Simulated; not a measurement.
# CdClC2H6, a composed functional: a self-consistent calculation at fixed positions

Program: an electronic-structure code (development build), plane waves with its own PAW datasets. The cell is a known structure type with other elements put in, then strained and with its atoms displaced. It was generated, and needn't be a real material.

## Input

Lengths are in Å, energies in eV and positions fractional. Keys for the starting density, mixing and convergence are left out.

```yaml
crystal:
  lattice:
    - [2.486563, 4.320417, -0.024418]
    - [-2.457897, 4.303866, -0.003589]
    - [-0.032288, -2.892409, 5.452577]
  atoms:
    - { symbol: Cd, position: [0.991366, 0.019937, 0.99789] }
    - { symbol: Cl, position: [0.502562, 0.479324, 0.493111] }
    - { symbol: C, position: [0.23784, 0.251566, 0.729509] }
    - { symbol: C, position: [0.755378, 0.760391, 0.282451] }
    - { symbol: H, position: [0.751388, 0.771316, 0.840946] }
    - { symbol: H, position: [0.314412, 0.733892, 0.834848] }
    - { symbol: H, position: [0.775589, 0.297264, 0.820329] }
    - { symbol: H, position: [0.226139, 0.241489, 0.155195] }
    - { symbol: H, position: [0.674391, 0.254081, 0.17046] }
    - { symbol: H, position: [0.243017, 0.680319, 0.176203] }
kpoints:
  mp_grid: { grid: [4, 4, 4], shift: [0.5, 0.5, 0.0] }
magnetization:
  spin_polarized: false
scf:
  occupations: { method: cold, width: 0.0303 }
  lower_state_search: "off"
hamiltonian:
  pseudopotentials: { kind: paw }
  xc: { exchange: pbe, correlation: vwn5 }
total_charge: 1
basis:
  ecutwfc: 420
```

## Result

- Free energy: -10000.0881 eV per cell, -1000.0088 eV per atom (its zero depends on the PAW datasets)
- Energy extrapolated to zero smearing: -10000.0883 eV per cell
- Valence electrons: 40
- k-points at the start of the run: 32
- Spin: not polarised

Electrons near each atom are the smooth valence density's integral over a sphere (radii in Å: Cd 1.40, Cl 1.28, C 1.06, H 0.66). The spheres may overlap, only waves up to 11 Å⁻¹ are summed, and the values aren't ionic charges.

| Atom | Electrons |
|---|---|
| Cd 1 | 18.98 |
| Cl 2 | 5.92 |
| C 3 | 2.78 |
| C 4 | 2.78 |
| H 5 | 0.52 |
| H 6 | 0.51 |
| H 7 | 0.55 |
| H 8 | 0.55 |
| H 9 | 0.51 |
| H 10 | 0.49 |

Long-wave Fourier components of the smooth valence density, as its integral over the cell times exp(-iG·r), in electrons:

| h k l | d, Å | Re | Im |
|---|---|---|---|
| 0 0 1 | 5.443 | 13.2 | 0.05 |
| 1 1 -1 | 4.176 | 11.2 | -1.68 |
| 1 0 0 | 4.149 | 11.0 | 0.92 |
| 0 1 0 | 4.142 | 10.7 | -2.66 |
| 1 0 -1 | 3.822 | 15.8 | -0.03 |
| 1 1 0 | 3.803 | 15.7 | -0.44 |
| 0 1 -1 | 3.782 | 15.4 | -1.82 |
| 1 1 -2 | 2.974 | 19.2 | -1.09 |
| 0 1 1 | 2.959 | 19.2 | -1.14 |
| 1 0 1 | 2.946 | 19.2 | 0.92 |
| 0 0 2 | 2.721 | 10.5 | 0.86 |
| 1 0 -2 | 2.614 | 11.3 | 0.65 |
| 1 1 1 | 2.595 | 11.0 | -1.12 |
| 0 1 -2 | 2.591 | 11.4 | -1.90 |

This state isn't known to be the ground state.
